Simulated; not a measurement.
# B2La5N6, r2SCAN: a self-consistent calculation at fixed positions

Program: an electronic-structure code (development build), plane waves with its own PAW datasets. The cell is a slab in vacuum. It was generated, and needn't be a real material.

## Input

Lengths are in Å, energies in eV and positions fractional. Keys for the starting density, mixing and convergence are left out.

```yaml
crystal:
  lattice:
    - [9.590611, 0.0, 0.0]
    - [3.241232, 7.721015, 0.0]
    - [0.0, 0.0, 19.41109154]
  atoms:
    - { symbol: B, position: [0.587986, 0.562555, 0.44844007] }
    - { symbol: B, position: [0.395172, 0.570561, 0.47050389] }
    - { symbol: La, position: [0.370894, 0.935512, 0.46275119] }
    - { symbol: La, position: [0.612834, 0.185631, 0.45610168] }
    - { symbol: La, position: [0.795304, 0.705123, 0.49283246] }
    - { symbol: La, position: [0.14152, 0.728052, 0.56210603] }
    - { symbol: "N", position: [0.255174, 0.690999, 0.43789397] }
    - { symbol: "N", position: [0.734947, 0.426423, 0.48221284] }
    - { symbol: "N", position: [0.04812, 0.480029, 0.55198341] }
    - { symbol: "N", position: [0.895553, 0.963598, 0.51381279] }
    - { symbol: La, position: [0.963294, 0.216697, 0.53172113] }
    - { symbol: "N", position: [0.379388, 0.45472, 0.52055286] }
    - { symbol: "N", position: [0.54631, 0.995271, 0.54005126] }
kpoints:
  mp_grid: { grid: [2, 3, 1], shift: [0.5, 0.0, 0.0] }
magnetization:
  spin_polarized: false
scf:
  occupations: { method: methfessel_paxton, width: 0.0149 }
  lower_state_search: "off"
hamiltonian:
  pseudopotentials: { kind: paw }
  xc: r2scan
efield:
  axis: 3
  dipole_correction: true
  amplitude: 0.129
basis:
  ecutwfc: 500
```

## Result

- Free energy: -33944.2528 eV per cell, -2611.0964 eV per atom (its zero depends on the PAW datasets)
- Energy extrapolated to zero smearing: -33944.2525 eV per cell
- Valence electrons: 91
- k-points at the start of the run: 3
- Spin: not polarised

Electrons near each atom are the smooth valence density's integral over a sphere (radii in Å: B 1.15, La 1.40, N 1.02). The spheres may overlap, only waves up to 11 Å⁻¹ are summed, and the values aren't ionic charges.

| Atom | Electrons |
|---|---|
| B 1 | 2.85 |
| B 2 | 3.98 |
| La 3 | 8.21 |
| La 4 | 8.12 |
| La 5 | 8.12 |
| La 6 | 8.17 |
| N 7 | 4.80 |
| N 8 | 4.84 |
| N 9 | 4.50 |
| N 10 | 4.62 |
| La 11 | 8.20 |
| N 12 | 4.81 |
| N 13 | 4.54 |

Long-wave Fourier components of the smooth valence density, as the integral over the cell of the density times exp(-iG·r), in electrons:

| h k l | d, Å | Re | Im |
|---|---|---|---|
| 0 0 1 | 19.411 | -86.4 | 0.28 |
| 0 0 2 | 9.706 | 73.8 | -0.62 |
| 1 0 0 | 8.843 | -0.86 | 2.52 |
| 1 0 1 | 8.047 | 2.59 | 5.21 |
| 1 0 -1 | 8.047 | -0.86 | -11.7 |
| 0 1 0 | 7.721 | -0.96 | 8.11 |
| 1 1 0 | 7.408 | 7.47 | 5.01 |
| 0 1 1 | 7.174 | 0.90 | -8.19 |
| 0 1 -1 | 7.174 | 0.83 | -6.32 |
| 1 1 1 | 6.921 | -9.36 | -6.63 |
| 1 1 -1 | 6.921 | -4.31 | -2.27 |
| 1 0 2 | 6.537 | -3.92 | -9.93 |
| 1 0 -2 | 6.537 | 2.12 | 20.1 |
| 0 0 3 | 6.470 | -56.4 | 0.94 |

This state isn't known to be the ground state.
